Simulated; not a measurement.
# CdSm, LDA +U: a self-consistent calculation at fixed positions

Program: an electronic-structure code (development build), plane waves with its own PAW datasets. The system is an isolated atom, molecule or cluster in a periodic box.

## Input

Lengths are in Å, energies in eV and positions fractional. Keys for the starting density, mixing and convergence are left out.

```yaml
crystal:
  lattice:
    - [10.876787, 0.0, 0.0]
    - [0.0, 12.877571, 0.0]
    - [0.0, 0.0, 14.284277]
  atoms:
    - { symbol: Cd, position: [0.591969, 0.194225, 0.3146] }
    - { symbol: Sm, position: [0.471822, 0.413444, 0.129473] }
kpoints:
  mp_grid: { grid: [1, 1, 1], shift: [0.0, 0.0, 0.0] }
magnetization:
  spin_polarized: false
scf:
  occupations: { method: fermi_dirac, width: 0.0182 }
hamiltonian:
  pseudopotentials: { kind: paw }
  xc: lda
  hubbard:
    projectors: all-electron-ortho-atomic
    sites: [{ species: Sm, l: f, u: 7.31, j: 0.49 }]
basis:
  ecutwfc: 420
```

## Result

- Free energy: -16156.8006 eV per cell, -8078.4003 eV per atom (its zero depends on the PAW datasets)
- Energy extrapolated to zero smearing: -16156.8006 eV per cell
- Valence electrons: 36
- k-points at the start of the run: 1
- Spin: not polarised

Electrons near each atom are the smooth valence density's integral over a sphere (radii in Å: Cd 1.40, Sm 1.40). The spheres may overlap, only waves up to 11 Å⁻¹ are summed, and the values aren't ionic charges.

| Atom | Electrons |
|---|---|
| Cd 1 | 18.61 |
| Sm 2 | 13.61 |

Eigenvalues of the Hubbard occupation matrices (for one spin):

- Sm 2 4f: 0.00 0.00 0.00 0.00 1.00 1.00 1.00

Long-wave Fourier components of the smooth valence density, as its integral over the cell times exp(-iG·r), in electrons:

| h k l | d, Å | Re | Im |
|---|---|---|---|
| 0 0 1 | 14.284 | 2.80 | -29.2 |
| 0 1 0 | 12.878 | -6.32 | -26.2 |
| 1 0 0 | 10.877 | -30.9 | 7.93 |
| 0 1 1 | 9.565 | -33.2 | 4.97 |
| 0 1 -1 | 9.565 | 10.8 | -1.21 |
| 1 0 1 | 8.654 | 4.17 | 19.1 |
| 1 0 -1 | 8.654 | -11.1 | -30.7 |
| 1 1 0 | 8.309 | 15.0 | 27.8 |
| 1 -1 0 | 8.309 | -1.74 | -16.4 |
| 1 1 1 | 7.183 | 28.7 | -12.2 |
| 1 1 -1 | 7.183 | -17.7 | 10.5 |
| 1 -1 1 | 7.183 | 0.92 | 5.16 |
| 1 -1 -1 | 7.183 | 28.5 | -3.25 |
| 0 0 2 | 7.142 | -13.5 | -0.40 |

This state isn't known to be the ground state.
